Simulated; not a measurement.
# Cu2C2O6, a composed functional: a self-consistent calculation at fixed positions

Program: an electronic-structure code (development build), plane waves with its own PAW datasets. The cell is a slab in vacuum. It was generated, and needn't be a real material.

## Input

Lengths are in Å, energies in eV and positions fractional. Keys for the starting density, mixing and convergence are left out.

```yaml
crystal:
  lattice:
    - [4.78347, 0.0, 0.0]
    - [-2.394597, 5.321377, 0.0]
    - [0.0, 0.0, 15.563439]
  atoms:
    - { symbol: Cu, position: [0.255547, 0.863998, 0.163445] }
    - { symbol: Cu, position: [0.535397, 0.453795, 0.036197] }
    - { symbol: C, position: [0.600558, 0.561564, 0.226518] }
    - { symbol: C, position: [0.880812, 0.177137, 0.10306] }
    - { symbol: O, position: [0.04937, 0.71688, 0.038335] }
    - { symbol: O, position: [0.872423, 0.568169, 0.229974] }
    - { symbol: O, position: [0.499052, 0.640594, 0.154479] }
    - { symbol: O, position: [0.080377, 0.227775, 0.029734] }
    - { symbol: O, position: [0.635316, 0.183634, 0.093973] }
    - { symbol: O, position: [0.998118, 0.112228, 0.165065] }
kpoints:
  mp_grid: { grid: [4, 4, 1], shift: [0.0, 0.0, 0.0] }
magnetization:
  spin_polarized: false
scf:
  occupations: { method: fermi_dirac }
  lower_state_search: "off"
hamiltonian:
  pseudopotentials: { kind: paw }
  xc: { exchange: { slater: 0.78, rpw86: 0.22 }, correlation: vwn5 }
basis:
  ecutwfc: 420
```

## Result

- Free energy: -17014.7121 eV per cell, -1701.4712 eV per atom (its zero depends on the PAW datasets)
- Energy extrapolated to zero smearing: -17014.5505 eV per cell
- Valence electrons: 82
- k-points at the start of the run: 10
- Spin: not polarised

Electrons near each atom are the smooth valence density's integral over a sphere (radii in Å: Cu 1.40, C 1.06, O 0.95). The spheres may overlap, only waves up to 11 Å⁻¹ are summed, and the values aren't ionic charges.

| Atom | Electrons |
|---|---|
| Cu 1 | 18.15 |
| Cu 2 | 18.22 |
| C 3 | 4.61 |
| C 4 | 5.99 |
| O 5 | 5.26 |
| O 6 | 5.76 |
| O 7 | 5.72 |
| O 8 | 5.63 |
| O 9 | 6.03 |
| O 10 | 5.90 |

Long-wave Fourier components of the smooth valence density, as its integral over the cell times exp(-iG·r), in electrons:

| h k l | d, Å | Re | Im |
|---|---|---|---|
| 0 0 1 | 15.563 | 55.3 | -48.1 |
| 0 0 2 | 7.782 | 7.69 | -50.2 |
| 0 1 0 | 5.321 | -9.05 | 4.23 |
| 0 0 3 | 5.188 | -11.3 | -20.0 |
| 0 1 1 | 5.035 | 1.15 | -4.19 |
| 0 1 -1 | 5.035 | -17.7 | -2.70 |
| 0 1 2 | 4.393 | -7.62 | -19.6 |
| 0 1 -2 | 4.393 | -16.0 | -11.6 |
| 1 -1 0 | 4.364 | 4.52 | -15.6 |
| 1 0 0 | 4.362 | -6.76 | -5.72 |
| 1 -1 1 | 4.202 | -2.26 | -5.47 |
| 1 -1 -1 | 4.202 | 16.4 | -13.1 |
| 1 0 1 | 4.200 | -13.1 | -2.46 |
| 1 0 -1 | 4.200 | -2.38 | -4.69 |

This state isn't known to be the ground state.
